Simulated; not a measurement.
# Si8Ni2Ce3, r2SCAN: a self-consistent calculation at fixed positions

Program: an electronic-structure code (development build), plane waves with its own PAW datasets. The cell is a crystal's, with a point defect. It was generated, and needn't be a real material.

## Input

Lengths are in Å, energies in eV and positions fractional. Keys for the starting density, mixing and convergence are left out.

```yaml
crystal:
  lattice:
    - [3.977877, -0.088707, 0.064241]
    - [2.270758, -12.847253, 0.147268]
    - [-0.065713, 0.037075, -3.986421]
  atoms:
    - { symbol: Si, position: [0.389798, 0.191568, 0.944453] }
    - { symbol: Si, position: [0.645793, 0.789748, 0.88106] }
    - { symbol: Si, position: [0.477826, 0.07627, 0.492354] }
    - { symbol: Si, position: [0.490537, 0.902527, 0.547362] }
    - { symbol: Ni, position: [0.287725, 0.54794, 0.00114] }
    - { symbol: Si, position: [0.794918, 0.437475, 0.056944] }
    - { symbol: Si, position: [0.178984, 0.720787, 0.016433] }
    - { symbol: Ni, position: [0.847036, 0.276533, 0.997189] }
    - { symbol: Ce, position: [0.037776, 0.000551, 0.980001] }
    - { symbol: Si, position: [0.095807, 0.824752, 0.505345] }
    - { symbol: Si, position: [0.865561, 0.19115, 0.507702] }
    - { symbol: Ce, position: [0.342088, 0.359224, 0.518923] }
    - { symbol: Ce, position: [0.670717, 0.634503, 0.534815] }
kpoints:
  mp_grid: { grid: [5, 2, 5], shift: [0.5, 0.0, 0.5] }
magnetization:
  spin_polarized: false
scf:
  occupations: { method: fermi_dirac }
  lower_state_search: standard
hamiltonian:
  pseudopotentials: { kind: paw }
  xc: r2scan
basis:
  ecutwfc: 500
```

## Result

- Free energy: -36572.7077 eV per cell, -2813.2852 eV per atom (its zero depends on the PAW datasets)
- Energy extrapolated to zero smearing: -36572.5260 eV per cell
- Valence electrons: 104
- k-points at the start of the run: 26
- Spin: not polarised

Electrons near each atom are the smooth valence density's integral over a sphere (radii in Å: Si 1.40, Ni 1.38, Ce 1.40). The spheres may overlap, only waves up to 11 Å⁻¹ are summed, and the values aren't ionic charges.

| Atom | Electrons |
|---|---|
| Si 1 | 3.84 |
| Si 2 | 4.47 |
| Si 3 | 3.92 |
| Si 4 | 4.48 |
| Ni 5 | 17.95 |
| Si 6 | 3.85 |
| Si 7 | 4.18 |
| Ni 8 | 18.60 |
| Ce 9 | 9.56 |
| Si 10 | 4.14 |
| Si 11 | 3.84 |
| Ce 12 | 9.52 |
| Ce 13 | 9.59 |

Long-wave Fourier components of the smooth valence density, as its integral over the cell times exp(-iG·r), in electrons:

| h k l | d, Å | Re | Im |
|---|---|---|---|
| 0 1 0 | 12.792 | -15.7 | -9.87 |
| 0 2 0 | 6.396 | -2.41 | -2.89 |
| 0 3 0 | 4.264 | 10.0 | 22.6 |
| 0 0 1 | 3.984 | 23.3 | 5.25 |
| 1 1 0 | 3.953 | 19.4 | -0.20 |
| 1 0 0 | 3.901 | 2.39 | -3.22 |
| 0 1 -1 | 3.823 | -6.68 | -10.6 |
| 0 1 1 | 3.786 | -9.29 | -8.26 |
| 1 2 0 | 3.664 | -9.04 | -17.8 |
| 1 -1 0 | 3.543 | -1.79 | 16.6 |
| 0 2 -1 | 3.408 | 3.67 | -2.34 |
| 0 2 1 | 3.356 | 3.81 | -5.31 |
| 1 3 0 | 3.207 | 3.22 | 15.3 |
| 0 4 0 | 3.198 | 11.7 | -20.6 |

This state isn't known to be the ground state.
